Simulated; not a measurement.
# BaF6Cr, r2SCAN: a self-consistent calculation at fixed positions

Program: an electronic-structure code (development build), plane waves with its own PAW datasets. The cell is strained, with displaced atoms. It was generated, and needn't be a real material.

## Input

Lengths are in Å, energies in eV and positions fractional. Keys for the starting density, mixing and convergence are left out.

```yaml
crystal:
  lattice:
    - [3.593901, 2.038665, 2.364496]
    - [-3.679299, 2.038292, 2.496352]
    - [-0.043022, -4.026015, 2.385127]
  atoms:
    - { symbol: Ba, position: [0.490609, 0.494601, 0.504834] }
    - { symbol: F, position: [0.263803, 0.900301, 0.255633] }
    - { symbol: F, position: [0.259112, 0.256718, 0.892564] }
    - { symbol: F, position: [0.900977, 0.261249, 0.2577] }
    - { symbol: F, position: [0.741624, 0.104385, 0.74211] }
    - { symbol: F, position: [0.111997, 0.742933, 0.74203] }
    - { symbol: F, position: [0.744704, 0.737199, 0.095073] }
    - { symbol: Cr, position: [0.003418, 0.998063, 0.993428] }
kpoints:
  mp_grid: { grid: [4, 4, 4], shift: [0.5, 0.5, 0.0] }
magnetization:
  spin_polarized: true
scf:
  occupations: { method: gaussian, width: 0.0848 }
hamiltonian:
  pseudopotentials: { kind: paw }
  xc: r2scan
basis:
  ecutwfc: 500
```

## Result

- Free energy: -14215.1010 eV per cell, -1776.8876 eV per atom (its zero depends on the PAW datasets)
- Energy extrapolated to zero smearing: -14215.1010 eV per cell
- Valence electrons: 66
- k-points at the start of the run: 32
- Spin: collinear
- Total spin moment of the cell: about 2.0 μB

Electrons near each atom are the smooth valence density's integral over a sphere (radii in Å: Ba 1.40, F 0.96, Cr 1.40). The spheres may overlap, only waves up to 11 Å⁻¹ are summed, and the values aren't ionic charges. The spin moments are the program's own, from other spheres that don't overlap.

| Atom | Electrons | Spin moment, μB |
|---|---|---|
| Ba 1 | 7.32 | 0.00 |
| F 2 | 6.77 | 0.00 |
| F 3 | 6.79 | 0.00 |
| F 4 | 6.76 | 0.03 |
| F 5 | 6.77 | 0.00 |
| F 6 | 6.78 | 0.04 |
| F 7 | 6.77 | 0.00 |
| Cr 8 | 15.74 | 1.56 |

Long-wave Fourier components of the smooth valence density, as its integral over the cell times exp(-iG·r), in electrons:

| h k l | d, Å | Re | Im |
|---|---|---|---|
| 0 1 0 | 4.816 | 13.9 | -0.24 |
| 1 0 0 | 4.672 | 13.9 | -0.97 |
| 0 0 1 | 4.617 | 14.3 | 1.01 |
| 1 -1 0 | 3.635 | 10.9 | -0.35 |
| 1 0 -1 | 3.534 | 11.0 | 0.20 |
| 0 1 -1 | 3.532 | 11.2 | 0.15 |
| 0 1 1 | 3.164 | 14.3 | 0.96 |
| 1 1 0 | 3.129 | 14.3 | -0.37 |
| 1 0 1 | 3.080 | 14.4 | 0.30 |
| 1 -1 -1 | 2.889 | 15.0 | -1.32 |
| 1 -1 1 | 2.824 | 14.7 | -0.11 |
| 1 1 -1 | 2.811 | 15.0 | -1.36 |
| 1 1 1 | 2.414 | -18.9 | 0.37 |
| 0 2 0 | 2.408 | -6.40 | 0.14 |

This state isn't known to be the ground state.
